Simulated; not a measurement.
# Cm2Si4, PBE: a self-consistent calculation at fixed positions

Program: an electronic-structure code (development build), plane waves with its own PAW datasets. The cell is strained, with displaced atoms. It was generated, and needn't be a real material.

## Input

Lengths are in Å, energies in eV and positions fractional. Keys for the starting density, mixing and convergence are left out.

```yaml
crystal:
  lattice:
    - [0.000726, 4.031361, -0.018891]
    - [4.033722, 0.000726, 0.013423]
    - [1.993988, 2.048744, -6.919134]
  atoms:
    - { symbol: Cm, position: [0.00404, 0.946651, 0.989442] }
    - { symbol: Cm, position: [0.698997, 0.251067, 0.498496] }
    - { symbol: Si, position: [0.450932, 0.363007, 0.190783] }
    - { symbol: Si, position: [0.250256, 0.685149, 0.640105] }
    - { symbol: Si, position: [0.332349, 0.837284, 0.314012] }
    - { symbol: Si, position: [0.592965, 0.56041, 0.827542] }
kpoints:
  mp_grid: { grid: [5, 5, 3], shift: [0.5, 0.5, 0.0] }
magnetization:
  spin_polarized: false
scf:
  occupations: { method: fermi_dirac }
  lower_state_search: "off"
hamiltonian:
  pseudopotentials: { kind: paw }
  xc: pbe
basis:
  ecutwfc: 420
```

## Result

- Free energy: -34925.8910 eV per cell, -5820.9818 eV per atom (its zero depends on the PAW datasets)
- Energy extrapolated to zero smearing: -34925.3281 eV per cell
- Valence electrons: 52
- k-points at the start of the run: 38
- Spin: not polarised

Electrons near each atom are the smooth valence density's integral over a sphere (radii in Å: Cm 1.40, Si 1.40). The spheres may overlap, only waves up to 11 Å⁻¹ are summed, and the values aren't ionic charges.

| Atom | Electrons |
|---|---|
| Cm 1 | 15.52 |
| Cm 2 | 15.65 |
| Si 3 | 3.82 |
| Si 4 | 3.79 |
| Si 5 | 3.89 |
| Si 6 | 3.57 |

Long-wave Fourier components of the smooth valence density, as its integral over the cell times exp(-iG·r), in electrons:

| h k l | d, Å | Re | Im |
|---|---|---|---|
| 0 0 1 | 6.916 | -0.68 | 0.27 |
| 1 0 1 | 3.880 | 13.5 | -7.64 |
| 0 1 0 | 3.879 | 8.57 | -5.47 |
| 0 1 1 | 3.865 | 8.04 | 12.9 |
| 1 0 0 | 3.861 | 3.81 | 8.03 |
| 0 0 2 | 3.458 | 18.5 | 1.49 |
| 1 0 2 | 3.049 | 6.97 | 10.6 |
| 0 1 -1 | 3.046 | 9.97 | 12.3 |
| 0 1 2 | 3.026 | 8.88 | -5.20 |
| 1 0 -1 | 3.021 | 12.9 | -9.41 |
| 1 1 1 | 2.852 | -0.07 | 0.92 |
| 1 -1 0 | 2.851 | -0.20 | -6.52 |
| 1 -1 1 | 2.646 | 16.4 | 0.21 |
| 1 1 2 | 2.638 | 16.0 | 6.23 |

This state isn't known to be the ground state.
